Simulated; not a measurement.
# In, LDA: a self-consistent calculation at fixed positions

Program: an electronic-structure code (development build), plane waves with its own PAW datasets. The cell is a known structure type with other elements put in, then strained and with its atoms displaced. It was generated, and needn't be a real material.

## Input

Lengths are in Å, energies in eV and positions fractional. Keys for the starting density, mixing and convergence are left out.

```yaml
crystal:
  lattice:
    - [3.842598, -0.184194, 0.043745]
    - [-0.416034, 7.818415, 0.154231]
    - [-1.439091, -3.515861, 8.889995]
  atoms:
    - { symbol: In, position: [0.271347, 0.148262, 0.96752] }
kpoints:
  mp_grid: { grid: [5, 3, 2], shift: [0.0, 0.5, 0.0] }
magnetization:
  spin_polarized: false
scf:
  occupations: { method: fermi_dirac, width: 0.0189 }
  lower_state_search: "off"
hamiltonian:
  pseudopotentials: { kind: paw }
  xc: lda
basis:
  ecutwfc: 420
```

## Result

- Free energy: -5455.0535 eV per cell, -5455.0535 eV per atom (its zero depends on the PAW datasets)
- Energy extrapolated to zero smearing: -5455.0520 eV per cell
- Valence electrons: 13
- k-points at the start of the run: 16
- Spin: not polarised

Electrons near each atom are the smooth valence density's integral over a sphere (radii in Å: In 1.40). The spheres may overlap, only waves up to 11 Å⁻¹ are summed, and the values aren't ionic charges.

| Atom | Electrons |
|---|---|
| In 1 | 11.25 |

Long-wave Fourier components of the smooth valence density, as its integral over the cell times exp(-iG·r), in electrons:

| h k l | d, Å | Re | Im |
|---|---|---|---|
| 0 0 1 | 8.977 | 11.8 | 2.45 |
| 0 1 0 | 7.288 | 6.94 | -9.34 |
| 0 1 -1 | 6.997 | 4.86 | -10.5 |
| 0 1 1 | 4.877 | 7.73 | -6.88 |
| 0 1 -2 | 4.620 | 2.32 | -9.84 |
| 0 0 2 | 4.489 | 9.17 | 3.97 |
| 0 2 -1 | 3.889 | -4.40 | -8.12 |
| 1 0 0 | 3.775 | -1.15 | -8.53 |
| 1 0 -1 | 3.705 | -2.83 | -8.04 |
| 0 2 0 | 3.644 | -2.56 | -8.50 |
| 1 -1 0 | 3.581 | 5.98 | -5.84 |
| 0 2 -2 | 3.498 | -5.57 | -6.61 |
| 1 -1 1 | 3.345 | 6.76 | -4.33 |
| 0 1 2 | 3.332 | 7.24 | -4.18 |

This state isn't known to be the ground state.
